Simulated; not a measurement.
# Ca2Cd2Sn2, r2SCAN: a self-consistent calculation at fixed positions

Program: an electronic-structure code (development build), plane waves with its own PAW datasets. The cell is a known structure type with other elements put in, then strained and with its atoms displaced. It was generated, and needn't be a real material.

## Input

Lengths are in Å, energies in eV and positions fractional. Keys for the starting density, mixing and convergence are left out.

```yaml
crystal:
  lattice:
    - [4.892437, 0.021886, 0.047334]
    - [-2.427264, 4.214004, 0.095396]
    - [0.077565, 0.225287, 8.054262]
  atoms:
    - { symbol: Ca, position: [0.041952, 0.020287, 0.284432] }
    - { symbol: Ca, position: [0.996845, 0.019733, 0.751212] }
    - { symbol: Cd, position: [0.353071, 0.698667, 0.074682] }
    - { symbol: Cd, position: [0.668837, 0.358995, 0.535607] }
    - { symbol: Sn, position: [0.297471, 0.651011, 0.464793] }
    - { symbol: Sn, position: [0.610003, 0.297351, 0.968568] }
kpoints:
  mp_grid: { grid: [4, 4, 3], shift: [0.0, 0.5, 0.5] }
magnetization:
  spin_polarized: false
scf:
  occupations: { method: fermi_dirac, width: 0.0249 }
  lower_state_search: "off"
hamiltonian:
  pseudopotentials: { kind: paw }
  xc: r2scan
basis:
  ecutwfc: 500
```

## Result

- Free energy: -32259.8748 eV per cell, -5376.6458 eV per atom (its zero depends on the PAW datasets)
- Energy extrapolated to zero smearing: -32259.8734 eV per cell
- Valence electrons: 88
- k-points at the start of the run: 24
- Spin: not polarised

Electrons near each atom are the smooth valence density's integral over a sphere (radii in Å: Ca 1.40, Cd 1.40, Sn 1.40). The spheres may overlap, only waves up to 11 Å⁻¹ are summed, and the values aren't ionic charges.

| Atom | Electrons |
|---|---|
| Ca 1 | 8.42 |
| Ca 2 | 8.35 |
| Cd 3 | 18.81 |
| Cd 4 | 18.81 |
| Sn 5 | 12.39 |
| Sn 6 | 12.32 |

Long-wave Fourier components of the smooth valence density, as the integral over the cell of the density times exp(-iG·r), in electrons:

| h k l | d, Å | Re | Im |
|---|---|---|---|
| 0 0 1 | 8.044 | -3.28 | -4.42 |
| 1 0 0 | 4.247 | -14.9 | -3.87 |
| 0 1 0 | 4.220 | -10.5 | -0.50 |
| 1 -1 0 | 4.217 | -11.5 | -3.01 |
| 0 0 2 | 4.022 | 29.0 | -8.34 |
| 1 0 1 | 3.827 | -20.6 | -6.39 |
| 0 1 1 | 3.826 | 19.5 | 8.75 |
| 1 -1 -1 | 3.753 | -12.0 | 5.63 |
| 1 -1 1 | 3.717 | 9.01 | 12.3 |
| 1 0 -1 | 3.688 | 6.75 | -10.4 |
| 0 1 -1 | 3.654 | -6.22 | 6.98 |
| 0 1 2 | 2.996 | -20.9 | 4.84 |
| 1 0 2 | 2.988 | -30.6 | 11.5 |
| 1 -1 -2 | 2.928 | -30.1 | -13.0 |

This state isn't known to be the ground state.
